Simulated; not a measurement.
# Ru2F6, PBE: a self-consistent calculation at fixed positions

Program: an electronic-structure code (development build), plane waves with its own PAW datasets. The cell is strained, with displaced atoms. It was generated, and needn't be a real material.

## Input

Lengths are in Å, energies in eV and positions fractional. Keys for the starting density, mixing and convergence are left out.

```yaml
crystal:
  lattice:
    - [0.127764, -2.974215, 4.160439]
    - [2.295351, -1.551758, -3.974939]
    - [3.180568, 1.412229, 4.048236]
  atoms:
    - { symbol: Ru, position: [0.003198, 0.95086, 0.959081] }
    - { symbol: Ru, position: [0.559921, 0.512283, 0.498832] }
    - { symbol: F, position: [0.390058, 0.919905, 0.715771] }
    - { symbol: F, position: [0.119074, 0.328767, 0.802015] }
    - { symbol: F, position: [0.778424, 0.610209, 0.744848] }
    - { symbol: F, position: [0.610418, 0.121503, 0.263718] }
    - { symbol: F, position: [0.837986, 0.740119, 0.290929] }
    - { symbol: F, position: [0.240103, 0.345464, 0.2463] }
kpoints:
  mp_grid: { grid: [4, 4, 4], shift: [0.5, 0.0, 0.5] }
magnetization:
  spin_polarized: false
scf:
  occupations: { method: fermi_dirac }
  lower_state_search: "off"
hamiltonian:
  pseudopotentials: { kind: paw }
  xc: pbe
basis:
  ecutwfc: 420
```

## Result

- Free energy: -16598.8825 eV per cell, -2074.8603 eV per atom (its zero depends on the PAW datasets)
- Energy extrapolated to zero smearing: -16598.7590 eV per cell
- Valence electrons: 74
- k-points at the start of the run: 32
- Spin: not polarised

Electrons near each atom are the smooth valence density's integral over a sphere (radii in Å: Ru 1.40, F 0.96). The spheres may overlap, only waves up to 11 Å⁻¹ are summed, and the values aren't ionic charges.

| Atom | Electrons |
|---|---|
| Ru 1 | 15.76 |
| Ru 2 | 16.65 |
| F 3 | 6.78 |
| F 4 | 6.70 |
| F 5 | 6.86 |
| F 6 | 6.77 |
| F 7 | 7.06 |
| F 8 | 6.66 |

Long-wave Fourier components of the smooth valence density, as its integral over the cell times exp(-iG·r), in electrons:

| h k l | d, Å | Re | Im |
|---|---|---|---|
| 0 0 1 | 4.530 | -1.87 | 2.77 |
| 1 0 0 | 4.235 | 0.62 | 4.94 |
| 0 1 0 | 4.134 | -2.21 | 2.59 |
| 1 -1 1 | 4.054 | 2.32 | 0.85 |
| 1 0 1 | 3.830 | 27.8 | -1.94 |
| 1 -1 0 | 3.627 | 22.9 | -7.34 |
| 0 1 -1 | 3.543 | 24.2 | -1.30 |
| 0 1 1 | 2.723 | 9.83 | -1.45 |
| 1 0 -1 | 2.665 | 14.1 | -9.26 |
| 1 -1 2 | 2.644 | 12.8 | 3.92 |
| 1 1 0 | 2.560 | -4.13 | -0.85 |
| 2 -1 1 | 2.552 | 1.05 | -6.12 |
| 1 -2 1 | 2.421 | 7.53 | -6.62 |
| 1 0 2 | 2.370 | -1.31 | 9.21 |

This state isn't known to be the ground state.
